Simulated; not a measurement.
# K2CdSe2O6, LDA: a self-consistent calculation at fixed positions

Program: an electronic-structure code (development build), plane waves with its own PAW datasets. The cell is a slab in vacuum. It was generated, and needn't be a real material.

## Input

Lengths are in Å, energies in eV and positions fractional. Keys for the starting density, mixing and convergence are left out.

```yaml
crystal:
  lattice:
    - [5.843245, 0.0, 0.0]
    - [-2.924574, -4.751963, 0.0]
    - [0.0, 0.0, 21.53611303]
  atoms:
    - { symbol: K, position: [0.375069, 0.732077, 0.50023507] }
    - { symbol: K, position: [0.032755, 0.008118, 0.54633415] }
    - { symbol: Cd, position: [0.049176, 0.025378, 0.36805556] }
    - { symbol: Se, position: [0.671265, 0.322769, 0.63194444] }
    - { symbol: Se, position: [0.650693, 0.305385, 0.41474757] }
    - { symbol: O, position: [0.520335, 0.465435, 0.5939984] }
    - { symbol: O, position: [0.98392, 0.46322, 0.59118765] }
    - { symbol: O, position: [0.529492, 0.012384, 0.59243155] }
    - { symbol: O, position: [0.838051, 0.150197, 0.44831347] }
    - { symbol: O, position: [0.864313, 0.626775, 0.44817723] }
    - { symbol: O, position: [0.379862, 0.156632, 0.44163814] }
kpoints:
  mp_grid: { grid: [4, 4, 1], shift: [0.5, 0.5, 0.0] }
magnetization:
  spin_polarized: false
scf:
  occupations: { method: fermi_dirac }
hamiltonian:
  pseudopotentials: { kind: paw }
  xc: lda
basis:
  ecutwfc: 420
```

## Result

- Free energy: -25200.5664 eV per cell, -2290.9606 eV per atom (its zero depends on the PAW datasets)
- Energy extrapolated to zero smearing: -25200.4344 eV per cell
- Valence electrons: 106
- k-points at the start of the run: 8
- Spin: not polarised

Electrons near each atom are the smooth valence density's integral over a sphere (radii in Å: K 1.40, Cd 1.40, Se 1.40, O 0.95). The spheres may overlap, only waves up to 11 Å⁻¹ are summed, and the values aren't ionic charges.

| Atom | Electrons |
|---|---|
| K 1 | 7.87 |
| K 2 | 7.83 |
| Cd 3 | 18.53 |
| Se 4 | 16.59 |
| Se 5 | 17.49 |
| O 6 | 5.66 |
| O 7 | 5.52 |
| O 8 | 5.64 |
| O 9 | 5.55 |
| O 10 | 5.64 |
| O 11 | 6.07 |

Long-wave Fourier components of the smooth valence density, as its integral over the cell times exp(-iG·r), in electrons:

| h k l | d, Å | Re | Im |
|---|---|---|---|
| 0 0 1 | 21.536 | -86.9 | -4.47 |
| 0 0 2 | 10.768 | 40.7 | 7.36 |
| 0 0 3 | 7.179 | 7.60 | -8.33 |
| 0 0 4 | 5.384 | -35.8 | 8.25 |
| 1 -1 0 | 4.979 | -2.55 | -26.3 |
| 1 0 0 | 4.976 | 1.02 | 18.5 |
| 1 -1 1 | 4.851 | 2.73 | 4.76 |
| 1 -1 -1 | 4.851 | 4.76 | 34.7 |
| 1 0 1 | 4.849 | -5.63 | -28.5 |
| 1 0 -1 | 4.849 | 6.56 | 0.08 |
| 0 1 0 | 4.752 | 9.34 | -28.2 |
| 0 1 1 | 4.640 | -6.66 | 4.95 |
| 0 1 -1 | 4.640 | -7.10 | 36.7 |
| 1 -1 2 | 4.519 | -1.76 | 14.3 |

This state isn't known to be the ground state.
